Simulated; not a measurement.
# Ga3Sr4Sn4, r2SCAN: a self-consistent calculation at fixed positions

Program: an electronic-structure code (development build), plane waves with its own PAW datasets. The cell is a crystal's, with a point defect. It was generated, and needn't be a real material.

## Input

Lengths are in Å, energies in eV and positions fractional. Keys for the starting density, mixing and convergence are left out.

```yaml
crystal:
  lattice:
    - [4.528291, 0.125879, 0.007654]
    - [-2.155131, 3.790389, -0.121611]
    - [0.031384, -0.557643, 18.494195]
  atoms:
    - { symbol: Ga, position: [0.340701, 0.682727, 0.16056] }
    - { symbol: Ga, position: [0.334839, 0.677336, 0.340735] }
    - { symbol: Ga, position: [0.656457, 0.321014, 0.835396] }
    - { symbol: Sr, position: [0.012466, 0.004338, 0.004858] }
    - { symbol: Sr, position: [0.989435, 0.002283, 0.49782] }
    - { symbol: Sn, position: [0.3323, 0.655863, 0.619329] }
    - { symbol: Sn, position: [0.667859, 0.328082, 0.117245] }
    - { symbol: Sn, position: [0.329043, 0.661829, 0.881888] }
    - { symbol: Sn, position: [0.650535, 0.329178, 0.382112] }
    - { symbol: Sr, position: [0.002036, 0.999008, 0.250768] }
    - { symbol: Sr, position: [0.017187, 0.004092, 0.75417] }
kpoints:
  mp_grid: { grid: [5, 5, 1], shift: [0.5, 0.0, 0.0] }
magnetization:
  spin_polarized: false
scf:
  occupations: { method: fermi_dirac }
  lower_state_search: "off"
hamiltonian:
  pseudopotentials: { kind: paw }
  xc: r2scan
basis:
  ecutwfc: 500
```

## Result

- Free energy: -49751.3599 eV per cell, -4522.8509 eV per atom (its zero depends on the PAW datasets)
- Energy extrapolated to zero smearing: -49751.2969 eV per cell
- Valence electrons: 135
- k-points at the start of the run: 13
- Spin: not polarised

Electrons near each atom are the smooth valence density's integral over a sphere (radii in Å: Ga 1.40, Sr 1.40, Sn 1.40). The spheres may overlap, only waves up to 11 Å⁻¹ are summed, and the values aren't ionic charges.

| Atom | Electrons |
|---|---|
| Ga 1 | 12.08 |
| Ga 2 | 12.10 |
| Ga 3 | 12.12 |
| Sr 4 | 8.02 |
| Sr 5 | 8.01 |
| Sn 6 | 12.15 |
| Sn 7 | 12.42 |
| Sn 8 | 12.37 |
| Sn 9 | 12.43 |
| Sr 10 | 8.15 |
| Sr 11 | 8.07 |

Long-wave Fourier components of the smooth valence density, as its integral over the cell times exp(-iG·r), in electrons:

| h k l | d, Å | Re | Im |
|---|---|---|---|
| 0 0 1 | 18.468 | 6.78 | -10.9 |
| 0 0 2 | 9.234 | -12.0 | 11.2 |
| 0 0 3 | 6.156 | -12.0 | -3.78 |
| 0 0 4 | 4.617 | -35.5 | -10.1 |
| 1 0 0 | 3.998 | -13.2 | -10.5 |
| 1 0 -1 | 3.929 | -3.63 | -0.54 |
| 1 0 1 | 3.886 | -0.85 | 8.53 |
| 0 1 0 | 3.844 | -9.73 | 8.10 |
| 0 1 -1 | 3.809 | -2.61 | -6.98 |
| 1 -1 0 | 3.806 | -11.9 | 8.01 |
| 1 -1 1 | 3.754 | -4.43 | -0.30 |
| 0 1 1 | 3.718 | -0.56 | -2.25 |
| 1 0 -2 | 3.704 | 11.9 | 9.38 |
| 1 -1 -1 | 3.702 | -2.89 | -9.71 |

This state isn't known to be the ground state.
